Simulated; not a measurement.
# Re4Si4, r2SCAN: a self-consistent calculation at fixed positions

Program: an electronic-structure code (development build), plane waves with its own PAW datasets. The cell is a slab in vacuum. It was generated, and needn't be a real material.

## Input

Lengths are in Å, energies in eV and positions fractional. Keys for the starting density, mixing and convergence are left out.

```yaml
crystal:
  lattice:
    - [4.767061, 0.0, 0.0]
    - [0.28463, 4.829912, 0.0]
    - [0.0, 0.0, 20.5635493]
  atoms:
    - { symbol: Re, position: [0.191288, 0.105714, 0.53246744] }
    - { symbol: Re, position: [0.918973, 0.599245, 0.58664723] }
    - { symbol: Re, position: [0.370063, 0.839057, 0.41335277] }
    - { symbol: Re, position: [0.657006, 0.335511, 0.46306267] }
    - { symbol: Si, position: [0.872345, 0.832735, 0.46636205] }
    - { symbol: Si, position: [0.161336, 0.332916, 0.41482163] }
    - { symbol: Si, position: [0.707754, 0.102295, 0.58439236] }
    - { symbol: Si, position: [0.376381, 0.621436, 0.53656279] }
kpoints:
  mp_grid: { grid: [4, 4, 1], shift: [0.5, 0.0, 0.0] }
magnetization:
  spin_polarized: false
scf:
  occupations: { method: fermi_dirac }
  lower_state_search: "off"
hamiltonian:
  pseudopotentials: { kind: paw }
  xc: r2scan
efield:
  axis: 3
  dipole_correction: true
  amplitude: -0.207
basis:
  ecutwfc: 500
```

## Result

- Free energy: -46072.4373 eV per cell, -5759.0547 eV per atom (its zero depends on the PAW datasets)
- Energy extrapolated to zero smearing: -46072.2636 eV per cell
- Valence electrons: 76
- k-points at the start of the run: 8
- Spin: not polarised

Electrons near each atom are the smooth valence density's integral over a sphere (radii in Å: Re 1.40, Si 1.40). The spheres may overlap, only waves up to 11 Å⁻¹ are summed, and the values aren't ionic charges.

| Atom | Electrons |
|---|---|
| Re 1 | 13.73 |
| Re 2 | 13.54 |
| Re 3 | 13.51 |
| Re 4 | 13.69 |
| Si 5 | 3.61 |
| Si 6 | 3.45 |
| Si 7 | 3.40 |
| Si 8 | 3.79 |

Long-wave Fourier components of the smooth valence density, as the integral over the cell of the density times exp(-iG·r), in electrons:

| h k l | d, Å | Re | Im |
|---|---|---|---|
| 0 0 1 | 20.564 | -68.5 | -0.31 |
| 0 0 2 | 10.282 | 48.8 | 0.58 |
| 0 0 3 | 6.854 | -24.2 | -0.74 |
| 0 0 4 | 5.141 | 2.42 | 0.75 |
| 0 1 0 | 4.830 | 0.15 | -0.48 |
| 1 0 0 | 4.759 | 0.57 | -3.62 |
| 0 1 1 | 4.702 | -0.08 | -1.83 |
| 0 1 -1 | 4.702 | -0.91 | 5.76 |
| 1 0 1 | 4.636 | -4.45 | 13.0 |
| 1 0 -1 | 4.636 | 3.96 | -6.49 |
| 0 1 2 | 4.372 | 0.82 | -0.04 |
| 0 1 -2 | 4.372 | 1.94 | -11.6 |
| 1 0 2 | 4.319 | 5.16 | -19.0 |
| 1 0 -2 | 4.319 | -6.27 | 14.3 |

This state isn't known to be the ground state.
